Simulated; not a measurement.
# Sr2H2Br2, Hartree-Fock: a self-consistent calculation at fixed positions

Program: an electronic-structure code (development build), plane waves with its own PAW datasets. The cell is strained, with displaced atoms. It was generated, and needn't be a real material.

## Input

Lengths are in Å, energies in eV and positions fractional. Keys for the starting density, mixing and convergence are left out.

```yaml
crystal:
  lattice:
    - [4.105207, -0.002217, -0.089689]
    - [-0.002217, 4.230814, -0.005645]
    - [-0.153698, -0.009674, 7.384027]
  atoms:
    - { symbol: Sr, position: [0.002193, 0.525105, 0.16139] }
    - { symbol: Sr, position: [0.489291, 0.012946, 0.827363] }
    - { symbol: H, position: [0.954191, 0.994676, 0.990312] }
    - { symbol: H, position: [0.502568, 0.458321, 0.00206] }
    - { symbol: Br, position: [0.005338, 0.497069, 0.68757] }
    - { symbol: Br, position: [0.542423, 0.032309, 0.298215] }
kpoints:
  mp_grid: { grid: [3, 3, 2], shift: [0, 0, 0] }
magnetization:
  spin_polarized: false
scf:
  occupations: { method: fermi_dirac }
hamiltonian:
  pseudopotentials: { kind: paw }
  xc: hf
basis:
  ecutwfc: 420
```

## Result

The hybrid ran on the mesh above. Its free energy and density were then corrected to a 5×4×3 mesh, by adding the change that a PBE run showed between the two meshes.

- Free energy: -12533.0229 eV per cell, -2088.8372 eV per atom (its zero depends on the PAW datasets)
- Valence electrons: 36
- k-points at the start of the run: 10
- Spin: not polarised

Electrons near each atom are the smooth valence density's integral over a sphere (radii in Å: Sr 1.40, H 0.66, Br 1.40). The spheres may overlap, only waves up to 11 Å⁻¹ are summed, and the values aren't ionic charges.

| Atom | Electrons |
|---|---|
| Sr 1 | 7.99 |
| Sr 2 | 8.00 |
| H 3 | 0.73 |
| H 4 | 0.73 |
| Br 5 | 6.23 |
| Br 6 | 6.24 |

Long-wave Fourier components of the smooth valence density, as the integral over the cell of the density times exp(-iG·r), in electrons:

| h k l | d, Å | Re | Im |
|---|---|---|---|
| 0 0 1 | 7.379 | 6.30 | 0.16 |
| 0 1 0 | 4.231 | 0.00 | -0.77 |
| 1 0 0 | 4.102 | 0.13 | 0.84 |
| 0 0 2 | 3.689 | -9.80 | -0.84 |
| 0 1 -1 | 3.675 | -0.39 | -2.06 |
| 0 1 1 | 3.666 | 0.52 | 2.68 |
| 1 0 -1 | 3.652 | -1.45 | 2.17 |
| 1 0 1 | 3.522 | 1.29 | -2.56 |
| 1 -1 0 | 2.947 | -12.8 | -1.00 |
| 1 1 0 | 2.943 | -12.5 | 2.61 |
| 1 0 -2 | 2.803 | 0.99 | 10.4 |
| 0 1 -2 | 2.784 | -1.88 | -10.4 |
| 0 1 2 | 2.777 | 0.36 | 10.6 |
| 1 1 -1 | 2.765 | -2.50 | 0.86 |

This state isn't known to be the ground state.
